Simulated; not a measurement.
# O, r2SCAN: a self-consistent calculation at fixed positions

Program: an electronic-structure code (development build), plane waves with its own PAW datasets. The system is an isolated atom, molecule or cluster in a periodic box.

## Input

Lengths are in Å, energies in eV and positions fractional. Keys for the starting density, mixing and convergence are left out.

```yaml
crystal:
  lattice:
    - [8.455403, 0.0, 0.0]
    - [0.0, 10.144587, 0.0]
    - [0.0, 0.0, 9.052758]
  atoms:
    - { symbol: O, position: [0.04618, 0.241963, 0.490749] }
kpoints:
  mp_grid: { grid: [1, 1, 1], shift: [0.0, 0.0, 0.0] }
magnetization:
  spin_polarized: false
scf:
  occupations: { method: methfessel_paxton, width: 0.0323 }
  lower_state_search: "off"
hamiltonian:
  pseudopotentials: { kind: paw }
  xc: r2scan
basis:
  ecutwfc: 500
```

## Result

- Free energy: -560.2864 eV per cell, -560.2864 eV per atom (its zero depends on the PAW datasets)
- Energy extrapolated to zero smearing: -560.2803 eV per cell
- Valence electrons: 6
- k-points at the start of the run: 1
- Spin: not polarised

Electrons near each atom are the smooth valence density's integral over a sphere (radii in Å: O 0.95). The spheres may overlap, only waves up to 11 Å⁻¹ are summed, and the values aren't ionic charges.

| Atom | Electrons |
|---|---|
| O 1 | 5.02 |

Long-wave Fourier components of the smooth valence density, as its integral over the cell times exp(-iG·r), in electrons:

| h k l | d, Å | Re | Im |
|---|---|---|---|
| 0 1 0 | 10.145 | 0.29 | -5.79 |
| 0 0 1 | 9.053 | -5.74 | -0.33 |
| 1 0 0 | 8.455 | 5.48 | -1.63 |
| 0 1 1 | 6.754 | -0.60 | 5.53 |
| 0 1 -1 | 6.754 | 0.04 | 5.56 |
| 1 1 0 | 6.495 | -1.31 | -5.37 |
| 1 -1 0 | 6.495 | 1.85 | 5.21 |
| 1 0 1 | 6.179 | -5.33 | 1.26 |
| 1 0 -1 | 6.179 | -5.15 | 1.87 |
| 1 1 1 | 5.277 | 0.96 | 5.22 |
| 1 1 -1 | 5.277 | 1.56 | 5.07 |
| 1 -1 1 | 5.277 | -1.48 | -5.09 |
| 1 -1 -1 | 5.277 | -2.06 | -4.89 |
| 0 2 0 | 5.072 | -5.22 | -0.53 |

This state isn't known to be the ground state.
